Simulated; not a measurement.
# Al2LuSn2, a composed functional: a self-consistent calculation at fixed positions

Program: an electronic-structure code (development build), plane waves with its own PAW datasets. The cell is a known structure type with other elements put in, then strained and with its atoms displaced. It was generated, and needn't be a real material.

## Input

Lengths are in Å, energies in eV and positions fractional. Keys for the starting density, mixing and convergence are left out.

```yaml
crystal:
  lattice:
    - [4.350887, 0.134708, -0.203982]
    - [-2.058783, 3.534556, 0.061927]
    - [-0.32436, -0.073562, 6.874275]
  atoms:
    - { symbol: Al, position: [0.365702, 0.679838, 0.637118] }
    - { symbol: Al, position: [0.67349, 0.32501, 0.365637] }
    - { symbol: Lu, position: [0.040661, 0.004926, 0.999804] }
    - { symbol: Sn, position: [0.316396, 0.652396, 0.256987] }
    - { symbol: Sn, position: [0.667674, 0.317647, 0.776211] }
kpoints:
  mp_grid: { grid: [5, 5, 3], shift: [0.0, 0.5, 0.5] }
magnetization:
  spin_polarized: false
scf:
  occupations: { method: gaussian, width: 0.126 }
  lower_state_search: "off"
hamiltonian:
  pseudopotentials: { kind: paw }
  xc: { exchange: r2scan, correlation: pbe }
basis:
  ecutwfc: 500
```

## Result

- Free energy: -27898.3474 eV per cell, -5579.6695 eV per atom (its zero depends on the PAW datasets)
- Energy extrapolated to zero smearing: -27898.3386 eV per cell
- Valence electrons: 59
- k-points at the start of the run: 38
- Spin: not polarised

Electrons near each atom are the smooth valence density's integral over a sphere (radii in Å: Al 1.40, Lu 1.40, Sn 1.40). The spheres may overlap, only waves up to 11 Å⁻¹ are summed, and the values aren't ionic charges.

| Atom | Electrons |
|---|---|
| Al 1 | 2.23 |
| Al 2 | 2.21 |
| Lu 3 | 22.97 |
| Sn 4 | 12.73 |
| Sn 5 | 12.70 |

Long-wave Fourier components of the smooth valence density, as its integral over the cell times exp(-iG·r), in electrons:

| h k l | d, Å | Re | Im |
|---|---|---|---|
| 0 0 1 | 6.851 | 21.5 | -0.09 |
| 1 0 0 | 3.815 | 8.70 | -5.22 |
| 1 -1 0 | 3.612 | 7.05 | -3.68 |
| 0 1 0 | 3.596 | 8.70 | -1.47 |
| 1 0 -1 | 3.470 | 33.4 | -2.25 |
| 0 0 2 | 3.425 | 0.42 | 3.83 |
| 1 -1 -1 | 3.290 | 3.61 | -5.13 |
| 1 0 1 | 3.211 | 2.54 | -3.80 |
| 0 1 -1 | 3.207 | 3.73 | -3.68 |
| 0 1 1 | 3.162 | 31.5 | -0.65 |
| 1 -1 1 | 3.108 | 30.0 | -5.83 |
| 1 0 -2 | 2.673 | 23.8 | -2.03 |
| 1 -1 -2 | 2.575 | 21.2 | -2.42 |
| 0 1 -2 | 2.502 | 20.1 | 1.09 |

This state isn't known to be the ground state.
